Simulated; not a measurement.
# Y2O4Cu2, r2SCAN: a self-consistent calculation at fixed positions

Program: an electronic-structure code (development build), plane waves with its own PAW datasets. The cell matches entry 1531596 of the Crystallography Open Database, at 1.031 times its volume per atom.

## Input

Lengths are in Å, energies in eV and positions fractional. Keys for the starting density, mixing and convergence are left out.

```yaml
crystal:
  lattice:
    - [3.57526011, 0.0, 0.0]
    - [-1.78763006, 3.09626194, 0.0]
    - [0.0, 0.0, 11.5208102]
  atoms:
    - { symbol: "Y", position: [0.0, 0.0, 0.0] }
    - { symbol: "Y", position: [0.0, 0.0, 0.5] }
    - { symbol: O, position: [0.3333, 0.6667, 0.0905] }
    - { symbol: O, position: [0.6666, 0.3333, 0.5905] }
    - { symbol: O, position: [0.3333, 0.6667, 0.4095] }
    - { symbol: O, position: [0.6667, 0.3334, 0.9095] }
    - { symbol: Cu, position: [0.3333, 0.6667, 0.25] }
    - { symbol: Cu, position: [0.6666, 0.3333, 0.75] }
kpoints:
  mp_grid: { grid: [6, 6, 2], shift: [0.0, 0.0, 0.0] }
magnetization:
  spin_polarized: true
scf:
  occupations: { method: fermi_dirac, width: 0.0144 }
hamiltonian:
  pseudopotentials: { kind: paw }
  xc: r2scan
basis:
  ecutwfc: 500
```

## Result

- Free energy: -23266.5542 eV per cell, -2908.3193 eV per atom (its zero depends on the PAW datasets)
- Energy extrapolated to zero smearing: -23266.5542 eV per cell
- Valence electrons: 84
- k-points at the start of the run: 40
- Spin: collinear, with every site's spin moment under 0.01 μB

Electrons near each atom are the smooth valence density's integral over a sphere (radii in Å: Y 1.40, O 0.95, Cu 1.40). The spheres may overlap, only waves up to 11 Å⁻¹ are summed, and the values aren't ionic charges.

| Atom | Electrons |
|---|---|
| Y 1 | 8.91 |
| Y 2 | 8.91 |
| O 3 | 5.75 |
| O 4 | 5.75 |
| O 5 | 5.75 |
| O 6 | 5.75 |
| Cu 7 | 18.96 |
| Cu 8 | 18.96 |

Long-wave Fourier components of the smooth valence density, as its integral over the cell times exp(-iG·r), in electrons:

| h k l | d, Å | Re | Im |
|---|---|---|---|
| 0 0 2 | 5.760 | -8.37 | 0.00 |
| 1 -1 0 | 3.096 | -13.2 | -0.01 |
| 1 0 0 | 3.096 | -13.2 | -0.01 |
| 0 1 0 | 3.096 | -13.2 | 0.00 |
| 1 -1 1 | 2.990 | 33.6 | 0.01 |
| 1 -1 -1 | 2.990 | -33.6 | -0.01 |
| 1 0 1 | 2.990 | -33.6 | -0.01 |
| 1 0 -1 | 2.990 | 33.6 | 0.01 |
| 0 1 1 | 2.990 | 33.6 | 0.00 |
| 0 1 -1 | 2.990 | -33.6 | 0.00 |
| 0 0 4 | 2.880 | 27.4 | 0.00 |
| 1 -1 2 | 2.727 | 19.7 | 0.00 |
| 1 -1 -2 | 2.727 | 19.7 | 0.00 |
| 1 0 2 | 2.727 | 19.7 | 0.01 |

This state isn't known to be the ground state.
